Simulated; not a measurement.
# B2YRu3, a composed functional: a self-consistent calculation at fixed positions

Program: an electronic-structure code (development build), plane waves with its own PAW datasets. The cell is a known structure type with other elements put in, then strained and with its atoms displaced. It was generated, and needn't be a real material.

## Input

Lengths are in Å, energies in eV and positions fractional. Keys for the starting density, mixing and convergence are left out.

```yaml
crystal:
  lattice:
    - [2.748285, 4.720183, 0.007168]
    - [2.721459, -4.704678, -0.018378]
    - [0.027088, -0.008365, -3.101076]
  atoms:
    - { symbol: B, position: [0.3555, 0.666389, 0.990263] }
    - { symbol: B, position: [0.691953, 0.393842, 0.985362] }
    - { symbol: "Y", position: [0.083674, 0.063136, 0.985233] }
    - { symbol: Ru, position: [0.478087, 0.954136, 0.466141] }
    - { symbol: Ru, position: [0.016755, 0.531848, 0.504757] }
    - { symbol: Ru, position: [0.514787, 0.496642, 0.466993] }
kpoints:
  mp_grid: { grid: [4, 4, 6], shift: [0.0, 0.5, 0.5] }
magnetization:
  spin_polarized: false
scf:
  occupations: { method: fermi_dirac }
  lower_state_search: "off"
hamiltonian:
  pseudopotentials: { kind: paw }
  xc: { exchange: rpbe, correlation: pbe }
basis:
  ecutwfc: 420
```

## Result

- Free energy: -21828.8190 eV per cell, -3638.1365 eV per atom (its zero depends on the PAW datasets)
- Energy extrapolated to zero smearing: -21828.7497 eV per cell
- Valence electrons: 65
- k-points at the start of the run: 48
- Spin: not polarised

Electrons near each atom are the smooth valence density's integral over a sphere (radii in Å: B 1.15, Y 1.40, Ru 1.40). The spheres may overlap, only waves up to 11 Å⁻¹ are summed, and the values aren't ionic charges.

| Atom | Electrons |
|---|---|
| B 1 | 3.32 |
| B 2 | 3.15 |
| Y 3 | 9.05 |
| Ru 4 | 15.57 |
| Ru 5 | 15.55 |
| Ru 6 | 15.78 |

Long-wave Fourier components of the smooth valence density, as the integral over the cell of the density times exp(-iG·r), in electrons:

| h k l | d, Å | Re | Im |
|---|---|---|---|
| 1 0 0 | 4.742 | -8.17 | -5.61 |
| 0 1 0 | 4.719 | -8.77 | 3.47 |
| 1 -1 0 | 4.712 | -6.49 | -1.83 |
| 0 0 1 | 3.101 | -21.0 | -3.14 |
| 1 1 0 | 2.735 | -2.83 | -6.24 |
| 2 -1 0 | 2.731 | -2.77 | -1.30 |
| 1 -2 0 | 2.717 | -1.79 | 9.30 |
| 0 1 1 | 2.606 | 11.8 | -5.18 |
| 1 0 1 | 2.603 | 10.7 | 3.24 |
| 1 -1 -1 | 2.597 | 11.6 | -0.17 |
| 1 0 -1 | 2.587 | 10.5 | -4.76 |
| 1 -1 1 | 2.584 | 11.9 | 0.05 |
| 0 1 -1 | 2.577 | 10.5 | -5.22 |
| 2 0 0 | 2.371 | 22.7 | -3.88 |

This state isn't known to be the ground state.
